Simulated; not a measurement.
# NiSbMn, PBE: a self-consistent calculation at fixed positions

Program: an electronic-structure code (development build), plane waves with its own PAW datasets. The cell matches entry 1538154 of the Crystallography Open Database, at 1.032 times its volume per atom.

## Input

Lengths are in Å, energies in eV and positions fractional. Keys for the starting density, mixing and convergence are left out.

```yaml
crystal:
  lattice:
    - [0.0, 2.987399, 2.987399]
    - [2.987399, 0.0, 2.987399]
    - [2.987399, 2.987399, 0.0]
  atoms:
    - { symbol: Ni, position: [0.25, 0.25, 0.25] }
    - { symbol: Sb, position: [0.5, 0.5, 0.5] }
    - { symbol: Mn, position: [0.0, 0.0, 0.0] }
kpoints:
  mp_grid: { grid: [5, 5, 5], shift: [0.0, 0.0, 0.0] }
magnetization:
  spin_polarized: false
scf:
  occupations: { method: methfessel_paxton, width: 0.0738 }
  lower_state_search: "off"
hamiltonian:
  pseudopotentials: { kind: paw }
  xc: pbe
basis:
  ecutwfc: 420
```

## Result

- Free energy: -16221.7797 eV per cell, -5407.2599 eV per atom (its zero depends on the PAW datasets)
- Energy extrapolated to zero smearing: -16221.7810 eV per cell
- Valence electrons: 48
- k-points at the start of the run: 10
- Spin: not polarised

Electrons near each atom are the smooth valence density's integral over a sphere (radii in Å: Ni 1.38, Sb 1.40, Mn 1.40). The spheres may overlap, only waves up to 11 Å⁻¹ are summed, and the values aren't ionic charges.

| Atom | Electrons |
|---|---|
| Ni 1 | 17.93 |
| Sb 2 | 13.22 |
| Mn 3 | 14.30 |

Long-wave Fourier components of the smooth valence density, as its integral over the cell times exp(-iG·r), in electrons:

| h k l | d, Å | Re | Im |
|---|---|---|---|
| 0 0 1 | 3.450 | 1.40 | -14.5 |
| 0 1 0 | 3.450 | 1.40 | -14.5 |
| 1 0 0 | 3.450 | 1.40 | -14.5 |
| 1 1 1 | 3.450 | 1.40 | 14.5 |
| 0 1 1 | 2.987 | 5.57 | 0.00 |
| 1 0 1 | 2.987 | 5.57 | 0.00 |
| 1 1 0 | 2.987 | 5.57 | 0.00 |
| 0 1 -1 | 2.112 | 25.1 | 0.00 |
| 1 0 -1 | 2.112 | 25.1 | 0.00 |
| 1 1 2 | 2.112 | 25.1 | 0.00 |
| 1 2 1 | 2.112 | 25.1 | 0.00 |
| 1 -1 0 | 2.112 | 25.1 | 0.00 |
| 2 1 1 | 2.112 | 25.1 | 0.00 |
| 0 1 2 | 1.802 | 1.59 | 9.44 |

This state isn't known to be the ground state.
